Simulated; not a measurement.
# Mn3O8Br2, a composed functional: a self-consistent calculation at fixed positions

Program: an electronic-structure code (development build), plane waves with its own PAW datasets. The cell is a known structure type with other elements put in, at an estimated volume. It was generated, and needn't be a real material.

## Input

Lengths are in Å, energies in eV and positions fractional. Keys for the starting density, mixing and convergence are left out.

```yaml
crystal:
  lattice:
    - [0.0, 5.941853, 0.0]
    - [5.527519, -2.970926, 0.0]
    - [1.685111, 0.0, -4.755958]
  atoms:
    - { symbol: Mn, position: [0.261, 0.0, 0.0] }
    - { symbol: Mn, position: [0.739, 0.0, 0.0] }
    - { symbol: O, position: [0.082, 0.164, 0.101] }
    - { symbol: O, position: [0.918, 0.836, 0.899] }
    - { symbol: Mn, position: [0.0, 0.0, 0.5] }
    - { symbol: O, position: [0.324, 0.182, 0.61] }
    - { symbol: O, position: [0.142, 0.818, 0.39] }
    - { symbol: O, position: [0.676, 0.818, 0.39] }
    - { symbol: O, position: [0.858, 0.182, 0.61] }
    - { symbol: Br, position: [0.7202, 0.4404, 0.343] }
    - { symbol: Br, position: [0.2798, 0.5596, 0.657] }
    - { symbol: O, position: [0.601, 0.202, 0.066] }
    - { symbol: O, position: [0.399, 0.798, 0.934] }
kpoints:
  mp_grid: { grid: [4, 4, 4], shift: [0.0, 0.0, 0.0] }
magnetization:
  spin_polarized: false
scf:
  occupations: { method: fermi_dirac, width: 0.1052 }
  lower_state_search: "off"
hamiltonian:
  pseudopotentials: { kind: paw }
  xc: { exchange: r2scan, correlation: pbe }
basis:
  ecutwfc: 500
```

## Result

- Free energy: -21829.0913 eV per cell, -1679.1609 eV per atom (its zero depends on the PAW datasets)
- Energy extrapolated to zero smearing: -21828.7937 eV per cell
- Valence electrons: 107
- k-points at the start of the run: 24
- Spin: not polarised

Electrons near each atom are the smooth valence density's integral over a sphere (radii in Å: Mn 1.40, O 0.95, Br 1.40). The spheres may overlap, only waves up to 11 Å⁻¹ are summed, and the values aren't ionic charges.

| Atom | Electrons |
|---|---|
| Mn 1 | 15.73 |
| Mn 2 | 15.73 |
| O 3 | 5.70 |
| O 4 | 5.70 |
| Mn 5 | 15.84 |
| O 6 | 5.61 |
| O 7 | 5.61 |
| O 8 | 5.61 |
| O 9 | 5.61 |
| Br 10 | 5.83 |
| Br 11 | 5.83 |
| O 12 | 5.60 |
| O 13 | 5.60 |

Long-wave Fourier components of the smooth valence density, as its integral over the cell times exp(-iG·r), in electrons:

| h k l | d, Å | Re | Im |
|---|---|---|---|
| 0 1 0 | 5.210 | 47.0 | 0.00 |
| 1 0 0 | 5.162 | 11.9 | 0.00 |
| 1 -1 0 | 5.162 | 11.9 | 0.00 |
| 0 0 1 | 4.756 | 9.31 | 0.00 |
| 0 1 1 | 4.300 | 17.2 | 0.00 |
| 1 -1 -1 | 3.827 | -7.63 | 0.00 |
| 1 0 1 | 3.827 | -7.63 | 0.00 |
| 1 0 -1 | 3.241 | -18.3 | 0.00 |
| 1 -1 1 | 3.241 | -18.3 | 0.00 |
| 0 1 -1 | 3.043 | 12.8 | 0.00 |
| 1 1 0 | 2.999 | 14.4 | 0.00 |
| 1 -2 0 | 2.999 | 14.4 | 0.00 |
| 2 -1 0 | 2.971 | -4.18 | 0.00 |
| 1 1 1 | 2.949 | -14.4 | 0.00 |

This state isn't known to be the ground state.
